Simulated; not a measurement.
# IrTlS2, r2SCAN: a self-consistent calculation at fixed positions

Program: an electronic-structure code (development build), plane waves with its own PAW datasets. The cell is a known structure type with other elements put in, at an estimated volume. It was generated, and needn't be a real material.

## Input

Lengths are in Å, energies in eV and positions fractional. Keys for the starting density, mixing and convergence are left out.

```yaml
crystal:
  lattice:
    - [0.0, -1.86924237, 3.10314922]
    - [0.89479038, -1.64116809, -3.10314922]
    - [7.33333703, 0.0, 0.0]
  atoms:
    - { symbol: Ir, position: [0.5, 0.0, 0.5] }
    - { symbol: Tl, position: [0.0, 0.0, 0.0] }
    - { symbol: S, position: [0.77, 0.54, 0.69] }
    - { symbol: S, position: [0.23, 0.46, 0.31] }
kpoints:
  mp_grid: { grid: [6, 6, 3], shift: [0.0, 0.0, 0.5] }
magnetization:
  spin_polarized: false
scf:
  occupations: { method: fermi_dirac, width: 0.0623 }
  lower_state_search: "off"
hamiltonian:
  pseudopotentials: { kind: paw }
  xc: r2scan
basis:
  ecutwfc: 500
```

## Result

- Free energy: -25220.2722 eV per cell, -6305.0680 eV per atom (its zero depends on the PAW datasets)
- Energy extrapolated to zero smearing: -25220.2682 eV per cell
- Valence electrons: 42
- k-points at the start of the run: 34
- Spin: not polarised

Electrons near each atom are the smooth valence density's integral over a sphere (radii in Å: Ir 1.40, Tl 1.40, S 1.32). The spheres may overlap, only waves up to 11 Å⁻¹ are summed, and the values aren't ionic charges.

| Atom | Electrons |
|---|---|
| Ir 1 | 15.94 |
| Tl 2 | 11.22 |
| S 3 | 5.41 |
| S 4 | 5.41 |

Long-wave Fourier components of the smooth valence density, as its integral over the cell times exp(-iG·r), in electrons:

| h k l | d, Å | Re | Im |
|---|---|---|---|
| 0 0 1 | 7.029 | -7.79 | 0.00 |
| 0 0 2 | 3.514 | 14.6 | 0.00 |
| 0 1 1 | 3.103 | -2.42 | 0.00 |
| 1 -1 0 | 3.103 | -2.42 | 0.00 |
| 1 0 0 | 3.103 | -2.42 | 0.00 |
| 0 1 0 | 3.007 | 11.8 | 0.00 |
| 1 -1 -1 | 3.007 | 11.8 | 0.00 |
| 1 0 1 | 3.007 | 11.8 | 0.00 |
| 0 1 2 | 2.696 | 18.7 | 0.00 |
| 1 0 -1 | 2.696 | 18.7 | 0.00 |
| 1 -1 1 | 2.696 | 18.7 | 0.00 |
| 0 1 -1 | 2.517 | -0.49 | 0.00 |
| 1 0 2 | 2.517 | -0.49 | 0.00 |
| 1 -1 -2 | 2.517 | -0.49 | 0.00 |

This state isn't known to be the ground state.
